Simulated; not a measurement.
# YSi2Tl2, PBE0: a self-consistent calculation at fixed positions

Program: an electronic-structure code (development build), plane waves with its own PAW datasets. The cell is a known structure type with other elements put in, at an estimated volume. It was generated, and needn't be a real material.

## Input

Lengths are in Å, energies in eV and positions fractional. Keys for the starting density, mixing and convergence are left out.

```yaml
crystal:
  lattice:
    - [0.0, 4.539337, 0.0]
    - [4.539337, 0.0, 0.0]
    - [2.269669, 2.269669, -5.353398]
  atoms:
    - { symbol: "Y", position: [0.0, 0.0, 0.0] }
    - { symbol: Si, position: [0.375, 0.375, 0.25] }
    - { symbol: Si, position: [0.625, 0.625, 0.75] }
    - { symbol: Tl, position: [0.75, 0.25, 0.5] }
    - { symbol: Tl, position: [0.25, 0.75, 0.5] }
kpoints:
  mp_grid: { grid: [3, 3, 2], shift: [0, 0, 0] }
magnetization:
  spin_polarized: false
scf:
  occupations: { method: fermi_dirac, width: 0.0532 }
hamiltonian:
  pseudopotentials: { kind: paw }
  xc: pbe0
basis:
  ecutwfc: 420
```

## Result

The hybrid ran on the mesh above. Its free energy and density were then corrected to a 4×4×4 mesh, by adding the change that a PBE run showed between the two meshes.

- Free energy: -28010.7427 eV per cell, -5602.1485 eV per atom (its zero depends on the PAW datasets)
- Valence electrons: 45
- k-points at the start of the run: 8
- Spin: not polarised

Electrons near each atom are the smooth valence density's integral over a sphere (radii in Å: Y 1.40, Si 1.40, Tl 1.40). The spheres may overlap, only waves up to 11 Å⁻¹ are summed, and the values aren't ionic charges.

| Atom | Electrons |
|---|---|
| Y 1 | 8.64 |
| Si 2 | 3.35 |
| Si 3 | 3.35 |
| Tl 4 | 11.60 |
| Tl 5 | 11.60 |

Long-wave Fourier components of the smooth valence density, as its integral over the cell times exp(-iG·r), in electrons:

| h k l | d, Å | Re | Im |
|---|---|---|---|
| 0 0 1 | 5.353 | -12.6 | 0.00 |
| 0 1 0 | 4.179 | 3.99 | 0.00 |
| 0 1 1 | 4.179 | 4.01 | 0.00 |
| 1 0 0 | 4.179 | 3.99 | 0.00 |
| 1 0 1 | 4.179 | 4.01 | 0.00 |
| 1 1 1 | 3.210 | -6.82 | 0.00 |
| 1 -1 0 | 3.210 | -6.83 | 0.00 |
| 0 1 2 | 2.806 | 5.93 | 0.00 |
| 0 1 -1 | 2.806 | 5.93 | 0.00 |
| 1 0 2 | 2.806 | 5.93 | 0.00 |
| 1 0 -1 | 2.806 | 5.93 | 0.00 |
| 1 1 0 | 2.753 | 17.1 | 0.00 |
| 1 1 2 | 2.753 | 17.1 | 0.00 |
| 1 -1 1 | 2.753 | 17.1 | 0.00 |

This state isn't known to be the ground state.
